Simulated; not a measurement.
# ScAl8Mn4, PBE: a self-consistent calculation at fixed positions

Program: an electronic-structure code (development build), plane waves with its own PAW datasets. The cell is a crystal's, with a point defect. It was generated, and needn't be a real material.

## Input

Lengths are in Å, energies in eV and positions fractional. Keys for the starting density, mixing and convergence are left out.

```yaml
crystal:
  lattice:
    - [-0.01656, 0.009309, 5.259203]
    - [4.447048, -4.518982, 2.607188]
    - [4.51945, 4.574824, -2.635884]
  atoms:
    - { symbol: Sc, position: [0.002276, 0.992203, 0.989299] }
    - { symbol: Al, position: [0.495195, 0.004493, 0.496086] }
    - { symbol: Mn, position: [0.502227, 0.508977, 0.002944] }
    - { symbol: Mn, position: [0.997349, 0.004974, 0.502982] }
    - { symbol: Mn, position: [0.996992, 0.499486, 0.998141] }
    - { symbol: Al, position: [0.496585, 0.777055, 0.776888] }
    - { symbol: Al, position: [0.275788, 0.224798, 0.77226] }
    - { symbol: Al, position: [0.50119, 0.224253, 0.222412] }
    - { symbol: Al, position: [0.721412, 0.769471, 0.218526] }
    - { symbol: Al, position: [0.995091, 0.33798, 0.345551] }
    - { symbol: Mn, position: [0.326179, 0.670091, 0.322457] }
    - { symbol: Al, position: [0.996662, 0.661056, 0.6637] }
    - { symbol: Al, position: [0.664556, 0.338489, 0.6637] }
kpoints:
  mp_grid: { grid: [4, 3, 3], shift: [0.5, 0.0, 0.0] }
magnetization:
  spin_polarized: false
scf:
  occupations: { method: fermi_dirac }
  lower_state_search: "off"
hamiltonian:
  pseudopotentials: { kind: paw }
  xc: pbe
basis:
  ecutwfc: 420
```

## Result

- Free energy: -22032.4611 eV per cell, -1694.8047 eV per atom (its zero depends on the PAW datasets)
- Energy extrapolated to zero smearing: -22032.2304 eV per cell
- Valence electrons: 95
- k-points at the start of the run: 18
- Spin: not polarised

Electrons near each atom are the smooth valence density's integral over a sphere (radii in Å: Sc 1.40, Al 1.40, Mn 1.40). The spheres may overlap, only waves up to 11 Å⁻¹ are summed, and the values aren't ionic charges.

| Atom | Electrons |
|---|---|
| Sc 1 | 9.35 |
| Al 2 | 2.37 |
| Mn 3 | 14.61 |
| Mn 4 | 14.61 |
| Mn 5 | 14.57 |
| Al 6 | 2.21 |
| Al 7 | 2.25 |
| Al 8 | 2.18 |
| Al 9 | 2.23 |
| Al 10 | 2.07 |
| Mn 11 | 14.28 |
| Al 12 | 2.07 |
| Al 13 | 2.08 |

Long-wave Fourier components of the smooth valence density, as its integral over the cell times exp(-iG·r), in electrons:

| h k l | d, Å | Re | Im |
|---|---|---|---|
| 0 0 1 | 6.428 | 13.1 | -9.67 |
| 0 1 0 | 6.348 | -10.8 | 10.9 |
| 1 0 0 | 4.561 | 12.4 | -9.42 |
| 0 1 -1 | 4.551 | -36.2 | -8.22 |
| 1 0 -1 | 4.549 | 6.05 | -1.45 |
| 1 1 -1 | 4.547 | -9.92 | 9.00 |
| 1 1 0 | 4.524 | 28.6 | -0.96 |
| 0 1 1 | 4.483 | -18.2 | 3.11 |
| 1 0 1 | 3.224 | -9.99 | 9.31 |
| 1 1 -2 | 3.223 | 10.4 | -8.95 |
| 0 0 2 | 3.214 | 29.7 | 8.31 |
| 1 -1 0 | 3.212 | 10.8 | 8.74 |
| 1 0 -2 | 3.211 | 12.4 | 8.59 |
| 1 1 1 | 3.198 | -8.06 | -9.55 |

This state isn't known to be the ground state.
